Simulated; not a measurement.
# TaO4BrHg2, a composed functional: a self-consistent calculation at fixed positions

Program: an electronic-structure code (development build), plane waves with its own PAW datasets. The cell is a known structure type with other elements put in, then strained and with its atoms displaced. It was generated, and needn't be a real material.

## Input

Lengths are in Å, energies in eV and positions fractional. Keys for the starting density, mixing and convergence are left out.

```yaml
crystal:
  lattice:
    - [3.670671, 0.000228, -0.000205]
    - [0.000228, 3.672745, 0.000294]
    - [-0.000483, 0.000695, 8.656038]
  atoms:
    - { symbol: Ta, position: [0.014369, 0.02706, 0.002982] }
    - { symbol: O, position: [0.494293, 0.973779, 0.838284] }
    - { symbol: O, position: [0.006102, 0.489703, 0.858678] }
    - { symbol: O, position: [0.455451, 0.9878, 0.157803] }
    - { symbol: O, position: [0.009847, 0.516874, 0.136734] }
    - { symbol: Br, position: [0.995685, 0.01211, 0.506787] }
    - { symbol: Hg, position: [0.480443, 0.473083, 0.742797] }
    - { symbol: Hg, position: [0.481658, 0.456709, 0.271994] }
kpoints:
  mp_grid: { grid: [5, 5, 2], shift: [0.0, 0.0, 0.5] }
magnetization:
  spin_polarized: false
scf:
  occupations: { method: cold, width: 0.1165 }
  lower_state_search: "off"
hamiltonian:
  pseudopotentials: { kind: paw }
  xc: { exchange: { rpbe: 0.85, b88: 0.15 }, correlation: vwn5 }
basis:
  ecutwfc: 420
```

## Result

- Free energy: -43022.0301 eV per cell, -5377.7538 eV per atom (its zero depends on the PAW datasets)
- Energy extrapolated to zero smearing: -43022.0310 eV per cell
- Valence electrons: 84
- k-points at the start of the run: 25
- Spin: not polarised

Electrons near each atom are the smooth valence density's integral over a sphere (radii in Å: Ta 1.40, O 0.95, Br 1.40, Hg 1.40). The spheres may overlap, only waves up to 11 Å⁻¹ are summed, and the values aren't ionic charges.

| Atom | Electrons |
|---|---|
| Ta 1 | 10.95 |
| O 2 | 5.80 |
| O 3 | 5.82 |
| O 4 | 5.80 |
| O 5 | 5.79 |
| Br 6 | 6.10 |
| Hg 7 | 19.03 |
| Hg 8 | 18.81 |

Long-wave Fourier components of the smooth valence density, as its integral over the cell times exp(-iG·r), in electrons:

| h k l | d, Å | Re | Im |
|---|---|---|---|
| 0 0 1 | 8.656 | 15.5 | 0.40 |
| 0 0 2 | 4.328 | -23.5 | 1.96 |
| 0 1 0 | 3.673 | -16.6 | -6.51 |
| 1 0 0 | 3.671 | -16.6 | -6.07 |
| 0 1 1 | 3.381 | 3.88 | -0.05 |
| 0 1 -1 | 3.381 | 6.02 | 0.91 |
| 1 0 -1 | 3.380 | 8.24 | -1.38 |
| 1 0 1 | 3.379 | 6.32 | -1.81 |
| 0 0 3 | 2.885 | -6.34 | -1.58 |
| 0 1 2 | 2.801 | 29.9 | 0.84 |
| 0 1 -2 | 2.800 | 27.8 | 5.95 |
| 1 0 -2 | 2.800 | 34.3 | 5.53 |
| 1 0 2 | 2.799 | 32.6 | 0.20 |
| 1 1 0 | 2.596 | 12.0 | 4.09 |

This state isn't known to be the ground state.
